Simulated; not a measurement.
# HgYb, a composed functional: a self-consistent calculation at fixed positions

Program: an electronic-structure code (development build), plane waves with its own PAW datasets. The cell matches entry 1537666 of the Crystallography Open Database, at 0.970 times its volume per atom.

## Input

Lengths are in Å, energies in eV and positions fractional. Keys for the starting density, mixing and convergence are left out.

```yaml
crystal:
  lattice:
    - [3.69660161, 0.0, 0.0]
    - [0.0, 3.69660161, 0.0]
    - [0.0, 0.0, 3.69660161]
  atoms:
    - { symbol: Hg, position: [0.0, 0.0, 0.0] }
    - { symbol: Yb, position: [0.5, 0.5, 0.5], spin: 0.7 }
  symmetry: { detect: false, time_reversal: true }
kpoints:
  mp_grid: { grid: [3, 3, 3], shift: [0, 0, 0] }
magnetization:
  spin_polarized: true
scf:
  occupations: { method: fermi_dirac }
hamiltonian:
  pseudopotentials: { kind: paw }
  xc: { exchange: pbesol, correlation: pbesol, exx: { coeff: 0.295 } }
basis:
  ecutwfc: 420
```

## Result

The hybrid ran on the mesh above. Its free energy and density were then corrected to a 5×5×5 mesh, by adding the change that a PBEsol run showed between the two meshes.

- Free energy: -27428.6151 eV per cell, -13714.3075 eV per atom (its zero depends on the PAW datasets)
- Valence electrons: 44
- k-points at the start of the run: 14
- Spin: collinear
- Total spin moment of the cell: about 0.7 μB

Electrons near each atom are the smooth valence density's integral over a sphere (radii in Å: Hg 1.40, Yb 1.40). The spheres may overlap, only waves up to 11 Å⁻¹ are summed, and the values aren't ionic charges. The spin moments are the program's own, from other spheres that don't overlap.

| Atom | Electrons | Spin moment, μB |
|---|---|---|
| Hg 1 | 18.68 | 0.16 |
| Yb 2 | 22.13 | 0.14 |

Long-wave Fourier components of the smooth valence density, as its integral over the cell times exp(-iG·r), in electrons:

| h k l | d, Å | Re | Im |
|---|---|---|---|
| 0 0 1 | 3.697 | -3.85 | 0.00 |
| 0 1 0 | 3.697 | -3.84 | 0.00 |
| 1 0 0 | 3.697 | -3.85 | 0.00 |
| 0 1 1 | 2.614 | 26.1 | 0.00 |
| 0 1 -1 | 2.614 | 26.1 | 0.00 |
| 1 0 1 | 2.614 | 26.1 | 0.00 |
| 1 0 -1 | 2.614 | 26.1 | 0.00 |
| 1 1 0 | 2.614 | 26.1 | 0.00 |
| 1 -1 0 | 2.614 | 26.1 | 0.00 |
| 1 1 1 | 2.134 | -4.40 | 0.00 |
| 1 1 -1 | 2.134 | -4.41 | 0.00 |
| 1 -1 1 | 2.134 | -4.40 | 0.00 |
| 1 -1 -1 | 2.134 | -4.41 | 0.00 |
| 0 0 2 | 1.848 | 17.8 | 0.00 |

This state isn't known to be the ground state.
